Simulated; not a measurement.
# Ba2Y2Ag2Te6, a composed functional: a self-consistent calculation at fixed positions

Program: an electronic-structure code (development build), plane waves with its own PAW datasets. The cell is a slab in vacuum. It was generated, and needn't be a real material.

## Input

Lengths are in Å, energies in eV and positions fractional. Keys for the starting density, mixing and convergence are left out.

```yaml
crystal:
  lattice:
    - [11.512315, 0.0, 0.0]
    - [0.04035, 4.55528, 0.0]
    - [0.0, 0.0, 23.7465135]
  atoms:
    - { symbol: Ba, position: [0.754931, 0.916319, 0.46292516] }
    - { symbol: Ba, position: [0.243899, 0.482242, 0.49011791] }
    - { symbol: "Y", position: [0.00894, 0.381633, 0.638107] }
    - { symbol: "Y", position: [0.475942, 0.391408, 0.63325152] }
    - { symbol: Ag, position: [0.765301, 0.923761, 0.64205272] }
    - { symbol: Ag, position: [0.242446, 0.978922, 0.61753187] }
    - { symbol: Te, position: [0.954297, 0.466664, 0.40157325] }
    - { symbol: Te, position: [0.448157, 0.904666, 0.54327681] }
    - { symbol: Te, position: [0.057582, 0.879416, 0.53989934] }
    - { symbol: Te, position: [0.545267, 0.435025, 0.40095923] }
    - { symbol: Te, position: [0.757297, 0.418016, 0.59337361] }
    - { symbol: Te, position: [0.253826, 0.971959, 0.35794728] }
kpoints:
  mp_grid: { grid: [2, 4, 1], shift: [0.5, 0.0, 0.0] }
magnetization:
  spin_polarized: false
scf:
  occupations: { method: fermi_dirac, width: 0.1358 }
  lower_state_search: "off"
hamiltonian:
  pseudopotentials: { kind: paw }
  xc: { exchange: { b88: 0.66, rpw86: 0.34 }, correlation: pbe }
efield:
  axis: 3
  dipole_correction: true
basis:
  ecutwfc: 420
```

## Result

- Free energy: -77019.4181 eV per cell, -6418.2848 eV per atom (its zero depends on the PAW datasets)
- Energy extrapolated to zero smearing: -77018.9256 eV per cell
- Valence electrons: 176
- k-points at the start of the run: 4
- Spin: not polarised

Electrons near each atom are the smooth valence density's integral over a sphere (radii in Å: Ba 1.40, Y 1.40, Ag 1.40, Te 1.40). The spheres may overlap, only waves up to 11 Å⁻¹ are summed, and the values aren't ionic charges.

| Atom | Electrons |
|---|---|
| Ba 1 | 7.31 |
| Ba 2 | 7.37 |
| Y 3 | 8.66 |
| Y 4 | 8.68 |
| Ag 5 | 18.12 |
| Ag 6 | 17.97 |
| Te 7 | 13.96 |
| Te 8 | 14.13 |
| Te 9 | 14.15 |
| Te 10 | 13.94 |
| Te 11 | 14.26 |
| Te 12 | 13.83 |

Long-wave Fourier components of the smooth valence density, as its integral over the cell times exp(-iG·r), in electrons:

| h k l | d, Å | Re | Im |
|---|---|---|---|
| 0 0 1 | 23.747 | -139 | 26.9 |
| 0 0 2 | 11.873 | 51.6 | -36.9 |
| 1 0 0 | 11.512 | 3.54 | -3.99 |
| 1 0 1 | 10.359 | -13.8 | 6.13 |
| 1 0 -1 | 10.359 | 8.86 | 1.02 |
| 1 0 2 | 8.265 | 10.2 | -5.96 |
| 1 0 -2 | 8.265 | -9.75 | -0.32 |
| 0 0 3 | 7.915 | 31.5 | 26.4 |
| 1 0 3 | 6.522 | 6.08 | 4.77 |
| 1 0 -3 | 6.522 | -3.57 | 3.61 |
| 0 0 4 | 5.937 | -67.5 | -6.46 |
| 2 0 0 | 5.756 | -14.1 | 4.34 |
| 2 0 1 | 5.594 | 3.70 | -17.4 |
| 2 0 -1 | 5.594 | 9.07 | 12.3 |

This state isn't known to be the ground state.
